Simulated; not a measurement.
# Se2Rb4, a composed functional: a self-consistent calculation at fixed positions

Program: an electronic-structure code (development build), plane waves with its own PAW datasets. The cell is strained, with displaced atoms. It was generated, and needn't be a real material.

## Input

Lengths are in Å, energies in eV and positions fractional. Keys for the starting density, mixing and convergence are left out.

```yaml
crystal:
  lattice:
    - [-4.054498, 7.913234, 4.160104]
    - [3.904469, 0.03127, 3.947534]
    - [3.978729, 3.940227, -0.04299]
  atoms:
    - { symbol: Se, position: [0.994421, 0.037082, 0.99971] }
    - { symbol: Se, position: [0.500483, 0.544416, 0.895792] }
    - { symbol: Rb, position: [0.130313, 0.33921, 0.247138] }
    - { symbol: Rb, position: [0.659908, 0.869682, 0.201538] }
    - { symbol: Rb, position: [0.382916, 0.109823, 0.812785] }
    - { symbol: Rb, position: [0.874979, 0.632662, 0.732913] }
kpoints:
  mp_grid: { grid: [1, 3, 3], shift: [0, 0, 0] }
magnetization:
  spin_polarized: false
scf:
  occupations: { method: fermi_dirac }
hamiltonian:
  pseudopotentials: { kind: paw }
  xc:
    exchange: pbe
    correlation: pbe
    exx: { coeff: 0.279, omega: 0.18 }
basis:
  ecutwfc: 420
```

## Result

The hybrid ran on the mesh above. Its free energy and density were then corrected to a 2×4×4 mesh, by adding the change that a PBE run showed between the two meshes.

- Free energy: -24028.1335 eV per cell, -4004.6889 eV per atom (its zero depends on the PAW datasets)
- Valence electrons: 68
- k-points at the start of the run: 5
- Spin: not polarised

Electrons near each atom are the smooth valence density's integral over a sphere (radii in Å: Se 1.40, Rb 1.40). The spheres may overlap, only waves up to 11 Å⁻¹ are summed, and the values aren't ionic charges.

| Atom | Electrons |
|---|---|
| Se 1 | 15.05 |
| Se 2 | 15.04 |
| Rb 3 | 7.48 |
| Rb 4 | 7.50 |
| Rb 5 | 7.51 |
| Rb 6 | 7.48 |

Long-wave Fourier components of the smooth valence density, as the integral over the cell of the density times exp(-iG·r), in electrons:

| h k l | d, Å | Re | Im |
|---|---|---|---|
| 1 0 0 | 9.354 | 0.86 | 1.80 |
| 0 1 0 | 4.765 | 1.75 | 0.56 |
| 1 0 1 | 4.760 | -0.41 | -9.47 |
| 0 1 1 | 4.756 | 2.26 | -9.51 |
| 2 0 0 | 4.677 | 25.2 | 1.46 |
| 0 0 1 | 4.627 | 28.4 | 8.23 |
| 1 1 1 | 4.563 | 22.5 | 2.52 |
| 1 -1 0 | 4.515 | 28.8 | 7.05 |
| 1 1 0 | 4.020 | 2.88 | -6.16 |
| 1 -1 -1 | 3.977 | 3.35 | 2.03 |
| 2 0 1 | 3.940 | 1.62 | 11.6 |
| 1 0 -1 | 3.723 | -0.04 | 8.39 |
| 2 1 1 | 3.658 | 1.55 | -4.15 |
| 2 -1 0 | 3.605 | 0.48 | 2.04 |

This state isn't known to be the ground state.
